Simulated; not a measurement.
# Ba5Cd2Ge4O2, r2SCAN: a self-consistent calculation at fixed positions

Program: an electronic-structure code (development build), plane waves with its own PAW datasets. The cell is a known structure type with other elements put in, at an estimated volume. It was generated, and needn't be a real material.

## Input

Lengths are in Å, energies in eV and positions fractional. Keys for the starting density, mixing and convergence are left out.

```yaml
crystal:
  lattice:
    - [0.0, 4.687556, 0.0]
    - [8.202913, -2.343778, 0.0]
    - [-0.328307, 2.343778, -8.576175]
  atoms:
    - { symbol: Ba, position: [0.02659, 0.3501, 0.29692] }
    - { symbol: Ba, position: [0.97341, 0.6499, 0.70308] }
    - { symbol: Ba, position: [0.2997, 0.94944, 0.35004] }
    - { symbol: Ba, position: [0.7003, 0.05056, 0.64996] }
    - { symbol: Ba, position: [0.0, 0.0, 0.0] }
    - { symbol: Cd, position: [0.26114, 0.39981, 0.87753] }
    - { symbol: Cd, position: [0.73886, 0.60019, 0.12247] }
    - { symbol: Ge, position: [0.36548, 0.72058, 0.98962] }
    - { symbol: Ge, position: [0.63452, 0.27942, 0.01038] }
    - { symbol: Ge, position: [0.39272, 0.35212, 0.56668] }
    - { symbol: Ge, position: [0.60728, 0.64788, 0.43332] }
    - { symbol: O, position: [0.1297, 0.9462, 0.6868] }
    - { symbol: O, position: [0.8703, 0.0538, 0.3132] }
kpoints:
  mp_grid: { grid: [4, 3, 2], shift: [0.0, 0.5, 0.0] }
magnetization:
  spin_polarized: false
scf:
  occupations: { method: fermi_dirac, width: 0.0126 }
  lower_state_search: "off"
hamiltonian:
  pseudopotentials: { kind: paw }
  xc: r2scan
basis:
  ecutwfc: 500
```

## Result

- Free energy: -64716.5143 eV per cell, -4978.1934 eV per atom (its zero depends on the PAW datasets)
- Energy extrapolated to zero smearing: -64716.5117 eV per cell
- Valence electrons: 158
- k-points at the start of the run: 14
- Spin: not polarised

Electrons near each atom are the smooth valence density's integral over a sphere (radii in Å: Ba 1.40, Cd 1.40, Ge 1.40, O 0.95). The spheres may overlap, only waves up to 11 Å⁻¹ are summed, and the values aren't ionic charges.

| Atom | Electrons |
|---|---|
| Ba 1 | 7.43 |
| Ba 2 | 7.43 |
| Ba 3 | 7.43 |
| Ba 4 | 7.43 |
| Ba 5 | 7.46 |
| Cd 6 | 18.81 |
| Cd 7 | 18.81 |
| Ge 8 | 12.89 |
| Ge 9 | 12.89 |
| Ge 10 | 12.84 |
| Ge 11 | 12.84 |
| O 12 | 5.67 |
| O 13 | 5.67 |

Long-wave Fourier components of the smooth valence density, as its integral over the cell times exp(-iG·r), in electrons:

| h k l | d, Å | Re | Im |
|---|---|---|---|
| 0 0 1 | 8.576 | 18.4 | 0.00 |
| 0 1 0 | 8.197 | -25.5 | 0.00 |
| 0 1 -1 | 6.042 | -24.3 | 0.00 |
| 0 1 1 | 5.816 | -3.96 | 0.00 |
| 1 0 0 | 4.370 | -14.7 | 0.00 |
| 1 -1 1 | 4.370 | -14.7 | 0.00 |
| 1 0 1 | 4.348 | 27.4 | 0.00 |
| 1 -1 0 | 4.348 | 27.4 | 0.00 |
| 0 0 2 | 4.288 | 24.4 | 0.00 |
| 0 2 0 | 4.098 | 1.25 | 0.00 |
| 0 1 -2 | 3.861 | -19.8 | 0.00 |
| 0 2 -1 | 3.754 | 10.8 | 0.00 |
| 0 1 2 | 3.741 | -7.37 | 0.00 |
| 0 2 1 | 3.644 | -30.7 | 0.00 |

This state isn't known to be the ground state.
